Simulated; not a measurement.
# CrP, r2SCAN +U: a self-consistent calculation at fixed positions

Program: an electronic-structure code (development build), plane waves with its own PAW datasets. The cell is a known structure type with other elements put in, at an estimated volume. It was generated, and needn't be a real material.

## Input

Lengths are in Å, energies in eV and positions fractional. Keys for the starting density, mixing and convergence are left out.

```yaml
crystal:
  lattice:
    - [0.0, 2.5058886, 2.5058886]
    - [2.5058886, 0.0, 2.5058886]
    - [2.5058886, 2.5058886, 0.0]
  atoms:
    - { symbol: Cr, position: [0.0, 0.0, 0.0], spin: 3.0 }
    - { symbol: P, position: [0.5, 0.5, 0.5] }
kpoints:
  mp_grid: { grid: [6, 6, 6], shift: [0.0, 0.0, 0.0] }
magnetization:
  spin_polarized: true
scf:
  occupations: { method: fermi_dirac }
hamiltonian:
  pseudopotentials: { kind: paw }
  xc: r2scan
  hubbard:
    projectors: all-electron-ortho-atomic
    sites: [{ species: Cr, l: d, u_eff: 6.28 }]
basis:
  ecutwfc: 500
```

## Result

- Free energy: -4139.5102 eV per cell, -2069.7551 eV per atom (its zero depends on the PAW datasets)
- Energy extrapolated to zero smearing: -4139.4957 eV per cell
- Valence electrons: 19
- k-points at the start of the run: 16
- Spin: collinear
- Total spin moment of the cell: about 3.2 μB

Electrons near each atom are the smooth valence density's integral over a sphere (radii in Å: Cr 1.40, P 1.39). The spheres may overlap, only waves up to 11 Å⁻¹ are summed, and the values aren't ionic charges. The spin moments are the program's own, from other spheres that don't overlap.

| Atom | Electrons | Spin moment, μB |
|---|---|---|
| Cr 1 | 13.31 | 3.57 |
| P 2 | 4.72 | -0.54 |

Eigenvalues of the Hubbard occupation matrices (spin up; spin down):

- Cr 1 3d: 0.75 0.75 0.98 0.98 0.98; 0.04 0.04 0.04 0.15 0.15

Long-wave Fourier components of the smooth valence density, as the integral over the cell of the density times exp(-iG·r), in electrons:

| h k l | d, Å | Re | Im |
|---|---|---|---|
| 0 0 1 | 2.894 | 7.52 | 0.00 |
| 0 1 0 | 2.894 | 7.52 | 0.00 |
| 1 0 0 | 2.894 | 7.52 | 0.00 |
| 1 1 1 | 2.894 | 7.52 | 0.00 |
| 0 1 1 | 2.506 | 9.34 | 0.00 |
| 1 0 1 | 2.506 | 9.34 | 0.00 |
| 1 1 0 | 2.506 | 9.34 | 0.00 |
| 0 1 -1 | 1.772 | 5.83 | 0.00 |
| 1 0 -1 | 1.772 | 5.83 | 0.00 |
| 1 1 2 | 1.772 | 5.83 | 0.00 |
| 1 2 1 | 1.772 | 5.83 | 0.00 |
| 1 -1 0 | 1.772 | 5.83 | 0.00 |
| 2 1 1 | 1.772 | 5.83 | 0.00 |
| 0 1 2 | 1.511 | 4.82 | 0.00 |

This state isn't known to be the ground state.
